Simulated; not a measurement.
# H8Pt2Na4, r2SCAN: a self-consistent calculation at fixed positions

Program: an electronic-structure code (development build), plane waves with its own PAW datasets. The cell is a slab in vacuum. It was generated, and needn't be a real material.

## Input

Lengths are in Å, energies in eV and positions fractional. Keys for the starting density, mixing and convergence are left out.

```yaml
crystal:
  lattice:
    - [4.878069, 0.0, 0.0]
    - [-2.088981, -4.602272, 0.0]
    - [0.0, 0.0, 24.53020942]
  atoms:
    - { symbol: H, position: [0.130145, 0.329299, 0.37798522] }
    - { symbol: H, position: [0.728942, 0.71775, 0.55163936] }
    - { symbol: H, position: [0.926606, 0.559573, 0.4850321] }
    - { symbol: H, position: [0.517298, 0.913859, 0.64585111] }
    - { symbol: H, position: [0.462903, 0.123093, 0.4851757] }
    - { symbol: H, position: [0.132804, 0.530929, 0.65348849] }
    - { symbol: H, position: [0.677884, 0.95147, 0.37235266] }
    - { symbol: H, position: [0.318331, 0.352265, 0.54939548] }
    - { symbol: Pt, position: [0.995498, 0.019466, 0.34651151] }
    - { symbol: Pt, position: [0.564175, 0.405992, 0.51317408] }
    - { symbol: Na, position: [0.62535, 0.43293, 0.38728807] }
    - { symbol: Na, position: [0.273933, 0.760756, 0.55342998] }
    - { symbol: Na, position: [0.899146, 0.062042, 0.46873528] }
    - { symbol: Na, position: [0.582355, 0.484935, 0.64134409] }
kpoints:
  mp_grid: { grid: [4, 4, 1], shift: [0.5, 0.5, 0.0] }
magnetization:
  spin_polarized: false
scf:
  occupations: { method: fermi_dirac }
  lower_state_search: "off"
hamiltonian:
  pseudopotentials: { kind: paw }
  xc: r2scan
efield:
  axis: 3
  dipole_correction: true
basis:
  ecutwfc: 500
```

## Result

- Free energy: -31153.8638 eV per cell, -2225.2760 eV per atom (its zero depends on the PAW datasets)
- Energy extrapolated to zero smearing: -31153.8009 eV per cell
- Valence electrons: 80
- k-points at the start of the run: 8
- Spin: not polarised

Electrons near each atom are the smooth valence density's integral over a sphere (radii in Å: H 0.66, Pt 1.40, Na 1.40). The spheres may overlap, only waves up to 11 Å⁻¹ are summed, and the values aren't ionic charges.

| Atom | Electrons |
|---|---|
| H 1 | 0.68 |
| H 2 | 0.68 |
| H 3 | 0.67 |
| H 4 | 0.52 |
| H 5 | 0.84 |
| H 6 | 0.52 |
| H 7 | 0.71 |
| H 8 | 0.89 |
| Pt 9 | 17.07 |
| Pt 10 | 17.63 |
| Na 11 | 8.25 |
| Na 12 | 8.29 |
| Na 13 | 8.25 |
| Na 14 | 8.18 |

Long-wave Fourier components of the smooth valence density, as the integral over the cell of the density times exp(-iG·r), in electrons:

| h k l | d, Å | Re | Im |
|---|---|---|---|
| 0 0 1 | 24.530 | -64.1 | -10.2 |
| 0 0 2 | 12.265 | 28.5 | 10.7 |
| 0 0 3 | 8.177 | 0.56 | -0.56 |
| 0 0 4 | 6.133 | -5.63 | -11.9 |
| 0 0 5 | 4.906 | -9.66 | 17.8 |
| 0 1 0 | 4.602 | -5.23 | -8.98 |
| 0 1 1 | 4.523 | 0.73 | -8.10 |
| 0 1 -1 | 4.523 | 13.3 | 23.3 |
| 1 0 0 | 4.442 | -6.39 | 11.9 |
| 1 0 1 | 4.371 | 13.1 | -25.7 |
| 1 0 -1 | 4.371 | 4.27 | 6.75 |
| 0 1 2 | 4.309 | -0.07 | 14.0 |
| 0 1 -2 | 4.309 | -19.4 | -23.1 |
| 1 0 2 | 4.176 | -20.5 | 23.7 |

This state isn't known to be the ground state.
